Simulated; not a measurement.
# Ni2Y2In4, a composed functional: a self-consistent calculation at fixed positions

Program: an electronic-structure code (development build), plane waves with its own PAW datasets. The cell is strained, with displaced atoms. It was generated, and needn't be a real material.

## Input

Lengths are in Å, energies in eV and positions fractional. Keys for the starting density, mixing and convergence are left out.

```yaml
crystal:
  lattice:
    - [4.233149, 0.128043, -0.036205]
    - [1.961981, -4.974844, -0.067744]
    - [0.061248, -0.069554, -7.658019]
  atoms:
    - { symbol: Ni, position: [0.786971, 0.448206, 0.763212] }
    - { symbol: Ni, position: [0.229, 0.576355, 0.249833] }
    - { symbol: "Y", position: [0.07043, 0.902162, 0.762519] }
    - { symbol: "Y", position: [0.899697, 0.154175, 0.245699] }
    - { symbol: In, position: [0.369375, 0.256903, 0.963634] }
    - { symbol: In, position: [0.634783, 0.701213, 0.442605] }
    - { symbol: In, position: [0.627913, 0.715287, 0.039074] }
    - { symbol: In, position: [0.358906, 0.264007, 0.563954] }
kpoints:
  mp_grid: { grid: [3, 2, 2], shift: [0, 0, 0] }
magnetization:
  spin_polarized: false
scf:
  occupations: { method: gaussian, width: 0.1594 }
hamiltonian:
  pseudopotentials: { kind: paw }
  xc:
    exchange: pbe
    correlation: pbe
    exx: [{ coeff: 0.2, omega: 1.099 }, { coeff: 0.101 }]
basis:
  ecutwfc: 420
```

## Result

The hybrid ran on the mesh above. Its free energy and density were then corrected to a 5×4×3 mesh, by adding the change that a PBE run showed between the two meshes.

- Free energy: -41782.2615 eV per cell, -5222.7827 eV per atom (its zero depends on the PAW datasets)
- Valence electrons: 110
- k-points at the start of the run: 8
- Spin: not polarised

Electrons near each atom are the smooth valence density's integral over a sphere (radii in Å: Ni 1.38, Y 1.40, In 1.40). The spheres may overlap, only waves up to 11 Å⁻¹ are summed, and the values aren't ionic charges.

| Atom | Electrons |
|---|---|
| Ni 1 | 17.70 |
| Ni 2 | 17.70 |
| Y 3 | 8.90 |
| Y 4 | 8.86 |
| In 5 | 11.68 |
| In 6 | 11.59 |
| In 7 | 11.69 |
| In 8 | 11.57 |

Long-wave Fourier components of the smooth valence density, as its integral over the cell times exp(-iG·r), in electrons:

| h k l | d, Å | Re | Im |
|---|---|---|---|
| 0 0 1 | 7.656 | 3.51 | 0.18 |
| 0 1 0 | 5.031 | -25.4 | -0.40 |
| 0 1 1 | 4.243 | 14.0 | 1.79 |
| 0 1 -1 | 4.167 | -13.1 | -2.27 |
| 1 0 0 | 3.985 | -7.60 | 0.47 |
| 0 0 2 | 3.828 | -13.9 | 2.34 |
| 1 1 0 | 3.815 | -3.25 | -4.47 |
| 1 0 1 | 3.547 | -15.1 | 3.09 |
| 1 0 -1 | 3.522 | 14.5 | -0.99 |
| 1 1 1 | 3.446 | 17.3 | -5.23 |
| 1 1 -1 | 3.383 | -17.1 | 3.65 |
| 0 1 2 | 3.076 | 10.5 | -2.79 |
| 0 1 -2 | 3.018 | 17.3 | 1.27 |
| 1 0 2 | 2.773 | -32.3 | 0.94 |

This state isn't known to be the ground state.
